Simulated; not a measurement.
# Se4Mo2, PBEsol +U: a self-consistent calculation at fixed positions

Program: an electronic-structure code (development build), plane waves with its own PAW datasets. The cell is strained, with displaced atoms. It was generated, and needn't be a real material.

## Input

Lengths are in Å, energies in eV and positions fractional. Keys for the starting density, mixing and convergence are left out.

```yaml
crystal:
  lattice:
    - [5.03998, 2.977895, 0.121141]
    - [-1.535051, 2.726848, -0.023681]
    - [-1.46534, 0.895505, 6.705623]
  atoms:
    - { symbol: Se, position: [0.385329, 0.93646, 0.253523] }
    - { symbol: Se, position: [0.854276, 0.349041, 0.216712] }
    - { symbol: Mo, position: [0.141449, 0.478184, 0.977563] }
    - { symbol: Mo, position: [0.72821, 0.996275, 0.995876] }
    - { symbol: Se, position: [0.30065, 0.137203, 0.746065] }
    - { symbol: Se, position: [0.793822, 0.621928, 0.718618] }
kpoints:
  mp_grid: { grid: [3, 6, 3], shift: [0.5, 0.0, 0.5] }
magnetization:
  spin_polarized: false
scf:
  occupations: { method: cold, width: 0.12 }
hamiltonian:
  pseudopotentials: { kind: paw }
  xc: pbesol
  hubbard:
    projectors: all-electron-ortho-atomic
    sites:
      - { species: Mo, l: d, u_eff: 1.55 }
      - { species: Se, l: p, u_eff: 0.0 }
    v: [{ species: [Mo, Se], l: [d, p], v: 1.13, r_cut: 2.58 }]
basis:
  ecutwfc: 420
```

## Result

- Free energy: -31491.6699 eV per cell, -5248.6117 eV per atom (its zero depends on the PAW datasets)
- Energy extrapolated to zero smearing: -31491.6707 eV per cell
- Valence electrons: 92
- k-points at the start of the run: 28
- Spin: not polarised

Electrons near each atom are the smooth valence density's integral over a sphere (radii in Å: Se 1.40, Mo 1.40). The spheres may overlap, only waves up to 11 Å⁻¹ are summed, and the values aren't ionic charges.

| Atom | Electrons |
|---|---|
| Se 1 | 14.95 |
| Se 2 | 15.71 |
| Mo 3 | 12.86 |
| Mo 4 | 13.21 |
| Se 5 | 15.15 |
| Se 6 | 15.16 |

Long-wave Fourier components of the smooth valence density, as its integral over the cell times exp(-iG·r), in electrons:

| h k l | d, Å | Re | Im |
|---|---|---|---|
| 0 0 1 | 6.733 | 23.8 | 2.06 |
| 1 0 0 | 5.823 | 3.20 | 4.53 |
| 1 0 -1 | 4.647 | 4.01 | 0.25 |
| 1 0 1 | 4.196 | 8.64 | 4.77 |
| 0 0 2 | 3.366 | -27.7 | -6.41 |
| 0 1 0 | 3.057 | 3.05 | -6.30 |
| 1 0 -2 | 3.054 | -2.22 | 4.65 |
| 0 1 1 | 3.037 | -3.40 | -9.43 |
| 2 0 0 | 2.911 | -27.7 | 23.5 |
| 1 0 2 | 2.792 | 14.2 | -0.88 |
| 2 0 -1 | 2.779 | -16.5 | 7.94 |
| 1 1 0 | 2.755 | -26.1 | -16.5 |
| 1 -1 -1 | 2.698 | -20.7 | -14.2 |
| 1 1 1 | 2.688 | -13.8 | -6.47 |

This state isn't known to be the ground state.
